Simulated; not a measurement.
# Cs2Cd8As6, PBE: a self-consistent calculation at fixed positions

Program: an electronic-structure code (development build), plane waves with its own PAW datasets. The cell is a slab in vacuum. It was generated, and needn't be a real material.

## Input

Lengths are in Å, energies in eV and positions fractional. Keys for the starting density, mixing and convergence are left out.

```yaml
crystal:
  lattice:
    - [6.168411, 0.0, 0.0]
    - [3.07395, -10.898032, 0.0]
    - [0.0, 0.0, 22.10547072]
  atoms:
    - { symbol: Cs, position: [0.899543, 0.485937, 0.41974249] }
    - { symbol: Cs, position: [0.375811, 0.375353, 0.54357301] }
    - { symbol: Cd, position: [0.744384, 0.156592, 0.42849627] }
    - { symbol: Cd, position: [0.302325, 0.039083, 0.57248314] }
    - { symbol: Cd, position: [0.286459, 0.110838, 0.42941666] }
    - { symbol: Cd, position: [0.817208, 0.045758, 0.57423101] }
    - { symbol: Cd, position: [0.902802, 0.856624, 0.3845202] }
    - { symbol: Cd, position: [0.416717, 0.743315, 0.5323412] }
    - { symbol: Cd, position: [0.391524, 0.835741, 0.39745467] }
    - { symbol: Cd, position: [0.936512, 0.766975, 0.5275691] }
    - { symbol: As, position: [0.412807, 0.314264, 0.39301406] }
    - { symbol: As, position: [0.989954, 0.208886, 0.52161919] }
    - { symbol: As, position: [0.291349, 0.63663, 0.45088078] }
    - { symbol: As, position: [0.794082, 0.587768, 0.57211021] }
    - { symbol: As, position: [0.595481, 0.923222, 0.48997676] }
    - { symbol: As, position: [0.202326, 0.838652, 0.6154798] }
kpoints:
  mp_grid: { grid: [3, 2, 1], shift: [0.0, 0.5, 0.0] }
magnetization:
  spin_polarized: false
scf:
  occupations: { method: fermi_dirac, width: 0.1306 }
  lower_state_search: "off"
hamiltonian:
  pseudopotentials: { kind: paw }
  xc: pbe
efield:
  axis: 3
  dipole_correction: true
basis:
  ecutwfc: 420
```

## Result

- Free energy: -106510.5459 eV per cell, -6656.9091 eV per atom (its zero depends on the PAW datasets)
- Energy extrapolated to zero smearing: -106510.2628 eV per cell
- Valence electrons: 268
- k-points at the start of the run: 3
- Spin: not polarised

Electrons near each atom are the smooth valence density's integral over a sphere (radii in Å: Cs 1.40, Cd 1.40, As 1.40). The spheres may overlap, only waves up to 11 Å⁻¹ are summed, and the values aren't ionic charges.

| Atom | Electrons |
|---|---|
| Cs 1 | 6.70 |
| Cs 2 | 6.70 |
| Cd 3 | 18.78 |
| Cd 4 | 18.82 |
| Cd 5 | 18.71 |
| Cd 6 | 18.69 |
| Cd 7 | 18.59 |
| Cd 8 | 19.10 |
| Cd 9 | 18.68 |
| Cd 10 | 18.87 |
| As 11 | 13.94 |
| As 12 | 14.04 |
| As 13 | 14.01 |
| As 14 | 13.82 |
| As 15 | 14.15 |
| As 16 | 14.00 |

Long-wave Fourier components of the smooth valence density, as its integral over the cell times exp(-iG·r), in electrons:

| h k l | d, Å | Re | Im |
|---|---|---|---|
| 0 0 1 | 22.105 | -237 | -15.3 |
| 0 0 2 | 11.053 | 156 | 20.2 |
| 0 1 0 | 10.898 | 68.6 | 35.3 |
| 0 1 1 | 9.775 | -67.1 | -30.2 |
| 0 1 -1 | 9.775 | -50.9 | -30.1 |
| 0 1 2 | 7.760 | 49.4 | 17.2 |
| 0 1 -2 | 7.760 | 19.5 | 18.5 |
| 0 0 3 | 7.369 | -58.8 | -10.2 |
| 0 1 3 | 6.104 | -24.8 | -3.76 |
| 0 1 -3 | 6.104 | 14.6 | -8.68 |
| 1 0 0 | 5.937 | -5.69 | -15.4 |
| 1 1 0 | 5.934 | 9.51 | -1.87 |
| 1 0 1 | 5.734 | 4.38 | 24.2 |
| 1 0 -1 | 5.734 | 6.60 | -0.44 |

This state isn't known to be the ground state.
